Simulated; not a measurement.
# F6PtMn, r2SCAN: a self-consistent calculation at fixed positions

Program: an electronic-structure code (development build), plane waves with its own PAW datasets. The cell is a slab in vacuum. It was generated, and needn't be a real material.

## Input

Lengths are in Å, energies in eV and positions fractional. Keys for the starting density, mixing and convergence are left out.

```yaml
crystal:
  lattice:
    - [5.143676, 0.0, 0.0]
    - [-2.415492, 5.041569, 0.0]
    - [0.0, 0.0, 20.66615248]
  atoms:
    - { symbol: F, position: [0.97696, 0.536595, 0.55484749] }
    - { symbol: F, position: [0.396976, 0.642309, 0.4915912] }
    - { symbol: F, position: [0.959563, 0.703797, 0.43713133] }
    - { symbol: F, position: [0.50327, 0.151484, 0.47294381] }
    - { symbol: F, position: [0.9945, 0.027819, 0.53928621] }
    - { symbol: F, position: [0.495189, 0.003056, 0.58869945] }
    - { symbol: Pt, position: [0.240699, 0.837315, 0.51892487] }
    - { symbol: Mn, position: [0.543237, 0.458311, 0.41130056] }
kpoints:
  mp_grid: { grid: [4, 4, 1], shift: [0.0, 0.5, 0.0] }
magnetization:
  spin_polarized: false
scf:
  occupations: { method: fermi_dirac }
  lower_state_search: "off"
hamiltonian:
  pseudopotentials: { kind: paw }
  xc: r2scan
efield:
  axis: 3
  dipole_correction: true
  amplitude: 0.109
basis:
  ecutwfc: 500
```

## Result

- Free energy: -21287.4492 eV per cell, -2660.9312 eV per atom (its zero depends on the PAW datasets)
- Energy extrapolated to zero smearing: -21287.3131 eV per cell
- Valence electrons: 75
- k-points at the start of the run: 8
- Spin: not polarised

Electrons near each atom are the smooth valence density's integral over a sphere (radii in Å: F 0.96, Pt 1.40, Mn 1.40). The spheres may overlap, only waves up to 11 Å⁻¹ are summed, and the values aren't ionic charges.

| Atom | Electrons |
|---|---|
| F 1 | 6.75 |
| F 2 | 6.92 |
| F 3 | 6.69 |
| F 4 | 6.75 |
| F 5 | 6.64 |
| F 6 | 6.64 |
| Pt 7 | 18.12 |
| Mn 8 | 13.85 |

Long-wave Fourier components of the smooth valence density, as its integral over the cell times exp(-iG·r), in electrons:

| h k l | d, Å | Re | Im |
|---|---|---|---|
| 0 0 1 | 20.666 | -69.7 | -2.03 |
| 0 0 2 | 10.333 | 55.4 | 2.75 |
| 0 0 3 | 6.889 | -36.3 | -1.52 |
| 0 0 4 | 5.167 | 17.4 | -1.41 |
| 0 1 0 | 5.042 | -0.34 | 15.2 |
| 0 1 1 | 4.898 | -2.25 | -4.54 |
| 0 1 -1 | 4.898 | 0.77 | -25.4 |
| 1 0 0 | 4.639 | -9.93 | -11.6 |
| 0 1 2 | 4.531 | 6.25 | -3.19 |
| 0 1 -2 | 4.531 | 0.87 | 31.9 |
| 1 0 1 | 4.526 | 11.6 | 17.7 |
| 1 0 -1 | 4.526 | 4.56 | 6.38 |
| 1 -1 0 | 4.524 | -10.4 | -20.6 |
| 1 -1 1 | 4.419 | 5.87 | 8.79 |

This state isn't known to be the ground state.
